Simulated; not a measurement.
# Pd2Pb4, PBE: a self-consistent calculation at fixed positions

Program: an electronic-structure code (development build), plane waves with its own PAW datasets. The cell is a known structure type with other elements put in, at an estimated volume. It was generated, and needn't be a real material.

## Input

Lengths are in Å, energies in eV and positions fractional. Keys for the starting density, mixing and convergence are left out.

```yaml
crystal:
  lattice:
    - [0.0, 0.0, 5.62470362]
    - [3.64250354, -3.64250354, 2.8123513]
    - [3.64250354, 3.64250354, -2.8123513]
  atoms:
    - { symbol: Pd, position: [0.25, 0.0, 0.0] }
    - { symbol: Pd, position: [0.75, 0.0, 0.0] }
    - { symbol: Pb, position: [0.667, 0.5, 0.834] }
    - { symbol: Pb, position: [0.167, 0.166, 0.5] }
    - { symbol: Pb, position: [0.333, 0.5, 0.166] }
    - { symbol: Pb, position: [0.833, 0.834, 0.5] }
kpoints:
  mp_grid: { grid: [4, 4, 4], shift: [0.0, 0.0, 0.0] }
magnetization:
  spin_polarized: false
scf:
  occupations: { method: fermi_dirac }
  lower_state_search: "off"
hamiltonian:
  pseudopotentials: { kind: paw }
  xc: pbe
basis:
  ecutwfc: 420
```

## Result

- Free energy: -61572.4931 eV per cell, -10262.0822 eV per atom (its zero depends on the PAW datasets)
- Energy extrapolated to zero smearing: -61572.4442 eV per cell
- Valence electrons: 92
- k-points at the start of the run: 13
- Spin: not polarised

Electrons near each atom are the smooth valence density's integral over a sphere (radii in Å: Pd 1.40, Pb 1.40). The spheres may overlap, only waves up to 11 Å⁻¹ are summed, and the values aren't ionic charges.

| Atom | Electrons |
|---|---|
| Pd 1 | 17.21 |
| Pd 2 | 17.21 |
| Pb 3 | 11.96 |
| Pb 4 | 11.96 |
| Pb 5 | 11.96 |
| Pb 6 | 11.96 |

Long-wave Fourier components of the smooth valence density, as its integral over the cell times exp(-iG·r), in electrons:

| h k l | d, Å | Re | Im |
|---|---|---|---|
| 0 0 1 | 5.151 | 19.9 | 0.00 |
| 0 1 0 | 5.151 | 19.9 | 0.00 |
| 0 1 -1 | 3.643 | 8.76 | 0.00 |
| 0 1 1 | 3.643 | 8.76 | 0.00 |
| 1 0 1 | 2.819 | -20.9 | 0.00 |
| 1 0 -2 | 2.819 | 20.9 | 0.00 |
| 1 1 -2 | 2.819 | -20.9 | 0.00 |
| 1 1 1 | 2.819 | 20.9 | 0.00 |
| 1 2 -1 | 2.819 | 20.9 | 0.00 |
| 1 -1 0 | 2.819 | 20.9 | 0.00 |
| 1 -1 -1 | 2.819 | -20.9 | 0.00 |
| 1 2 0 | 2.819 | -20.9 | 0.00 |
| 2 1 -1 | 2.812 | 5.73 | 0.00 |
| 0 0 2 | 2.576 | 26.6 | 0.00 |

This state isn't known to be the ground state.
